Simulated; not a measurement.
# TlRe2F6Bi, PBE: a self-consistent calculation at fixed positions

Program: an electronic-structure code (development build), plane waves with its own PAW datasets. The cell is a known structure type with other elements put in, then strained and with its atoms displaced. It was generated, and needn't be a real material.

## Input

Lengths are in Å, energies in eV and positions fractional. Keys for the starting density, mixing and convergence are left out.

```yaml
crystal:
  lattice:
    - [0.013621, 4.360302, 4.268626]
    - [4.435249, 0.012304, 4.269943]
    - [4.549879, 4.47625, -0.102327]
  atoms:
    - { symbol: Tl, position: [0.456422, 0.485807, 0.515248] }
    - { symbol: Re, position: [0.286235, 0.23322, 0.24109] }
    - { symbol: Re, position: [0.74988, 0.741057, 0.759832] }
    - { symbol: F, position: [0.799058, 0.230471, 0.193465] }
    - { symbol: F, position: [0.250074, 0.738768, 0.227336] }
    - { symbol: F, position: [0.234413, 0.777254, 0.757634] }
    - { symbol: F, position: [0.751659, 0.246259, 0.78115] }
    - { symbol: F, position: [0.263788, 0.19498, 0.816244] }
    - { symbol: F, position: [0.777571, 0.759751, 0.248607] }
    - { symbol: Bi, position: [0.052056, 0.971062, 0.033772] }
kpoints:
  mp_grid: { grid: [4, 4, 4], shift: [0.0, 0.5, 0.5] }
magnetization:
  spin_polarized: false
scf:
  occupations: { method: fermi_dirac }
  lower_state_search: "off"
hamiltonian:
  pseudopotentials: { kind: paw }
  xc: pbe
basis:
  ecutwfc: 420
```

## Result

- Free energy: -50402.4702 eV per cell, -5040.2470 eV per atom (its zero depends on the PAW datasets)
- Energy extrapolated to zero smearing: -50402.0338 eV per cell
- Valence electrons: 100
- k-points at the start of the run: 32
- Spin: not polarised

Electrons near each atom are the smooth valence density's integral over a sphere (radii in Å: Tl 1.40, Re 1.40, F 0.96, Bi 1.40). The spheres may overlap, only waves up to 11 Å⁻¹ are summed, and the values aren't ionic charges.

| Atom | Electrons |
|---|---|
| Tl 1 | 11.25 |
| Re 2 | 12.94 |
| Re 3 | 12.93 |
| F 4 | 6.76 |
| F 5 | 6.95 |
| F 6 | 6.67 |
| F 7 | 6.61 |
| F 8 | 6.84 |
| F 9 | 6.67 |
| Bi 10 | 13.99 |

Long-wave Fourier components of the smooth valence density, as its integral over the cell times exp(-iG·r), in electrons:

| h k l | d, Å | Re | Im |
|---|---|---|---|
| 0 0 1 | 5.214 | 9.90 | -1.63 |
| 1 1 1 | 5.053 | 6.53 | -6.52 |
| 0 1 0 | 5.039 | 5.92 | 1.51 |
| 1 0 0 | 5.035 | 1.64 | -6.28 |
| 0 1 1 | 4.484 | 11.2 | -4.12 |
| 1 0 1 | 4.410 | 8.35 | -4.18 |
| 1 1 0 | 4.319 | 10.1 | 1.27 |
| 1 1 2 | 3.190 | 20.9 | -9.76 |
| 1 0 -1 | 3.146 | 22.0 | 1.82 |
| 0 1 -1 | 3.122 | 21.9 | -0.37 |
| 1 -1 0 | 3.100 | 19.6 | -7.38 |
| 1 2 1 | 3.076 | 20.8 | 3.04 |
| 2 1 1 | 3.050 | 18.2 | -1.35 |
| 0 1 2 | 2.735 | -0.72 | -3.25 |

This state isn't known to be the ground state.
